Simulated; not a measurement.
# F12Tl2Ag, r2SCAN: a self-consistent calculation at fixed positions

Program: an electronic-structure code (development build), plane waves with its own PAW datasets. The cell is a known structure type with other elements put in, at an estimated volume. It was generated, and needn't be a real material.

## Input

Lengths are in Å, energies in eV and positions fractional. Keys for the starting density, mixing and convergence are left out.

```yaml
crystal:
  lattice:
    - [5.235447, 0.0, 0.0]
    - [2.35859, 5.076497, 0.0]
    - [0.167388, 2.300015, 8.662156]
  atoms:
    - { symbol: F, position: [0.323, 0.245, 0.223] }
    - { symbol: F, position: [0.677, 0.755, 0.777] }
    - { symbol: F, position: [0.134, 0.789, 0.286] }
    - { symbol: F, position: [0.866, 0.211, 0.714] }
    - { symbol: F, position: [0.682, 0.764, 0.126] }
    - { symbol: F, position: [0.318, 0.236, 0.874] }
    - { symbol: F, position: [0.771, 0.237, 0.37] }
    - { symbol: F, position: [0.229, 0.763, 0.63] }
    - { symbol: Tl, position: [0.7261, 0.01872, 0.22639] }
    - { symbol: Tl, position: [0.2739, 0.98128, 0.77361] }
    - { symbol: F, position: [0.684, 0.773, 0.427] }
    - { symbol: F, position: [0.316, 0.227, 0.573] }
    - { symbol: F, position: [0.8, 0.25, 0.048] }
    - { symbol: F, position: [0.2, 0.75, 0.952] }
    - { symbol: Ag, position: [0.5, 0.5, 0.5] }
kpoints:
  mp_grid: { grid: [4, 4, 2], shift: [0.5, 0.0, 0.5] }
magnetization:
  spin_polarized: false
scf:
  occupations: { method: fermi_dirac, width: 0.0103 }
  lower_state_search: "off"
hamiltonian:
  pseudopotentials: { kind: paw }
  xc: r2scan
basis:
  ecutwfc: 500
```

## Result

- Free energy: -40217.8203 eV per cell, -2681.1880 eV per atom (its zero depends on the PAW datasets)
- Energy extrapolated to zero smearing: -40217.8171 eV per cell
- Valence electrons: 129
- k-points at the start of the run: 16
- Spin: not polarised

Electrons near each atom are the smooth valence density's integral over a sphere (radii in Å: F 0.96, Tl 1.40, Ag 1.40). The spheres may overlap, only waves up to 11 Å⁻¹ are summed, and the values aren't ionic charges.

| Atom | Electrons |
|---|---|
| F 1 | 6.63 |
| F 2 | 6.63 |
| F 3 | 6.65 |
| F 4 | 6.65 |
| F 5 | 6.63 |
| F 6 | 6.63 |
| F 7 | 6.67 |
| F 8 | 6.67 |
| Tl 9 | 11.94 |
| Tl 10 | 11.94 |
| F 11 | 6.68 |
| F 12 | 6.68 |
| F 13 | 6.62 |
| F 14 | 6.62 |
| Ag 15 | 17.74 |

Long-wave Fourier components of the smooth valence density, as its integral over the cell times exp(-iG·r), in electrons:

| h k l | d, Å | Re | Im |
|---|---|---|---|
| 0 0 1 | 8.662 | -13.8 | 0.00 |
| 0 1 0 | 4.907 | 10.9 | 0.00 |
| 0 1 1 | 4.834 | 15.0 | 0.00 |
| 1 0 0 | 4.727 | -20.2 | 0.00 |
| 1 1 0 | 4.506 | 14.8 | 0.00 |
| 0 0 2 | 4.331 | -8.13 | 0.00 |
| 1 0 -1 | 4.324 | -7.77 | 0.00 |
| 1 1 1 | 4.261 | 8.09 | 0.00 |
| 1 0 1 | 3.995 | 36.8 | 0.00 |
| 0 1 -1 | 3.865 | 15.5 | 0.00 |
| 1 1 -1 | 3.778 | -34.0 | 0.00 |
| 0 1 2 | 3.761 | -33.5 | 0.00 |
| 1 1 2 | 3.379 | 17.0 | 0.00 |
| 1 0 -2 | 3.354 | -14.7 | 0.00 |

This state isn't known to be the ground state.
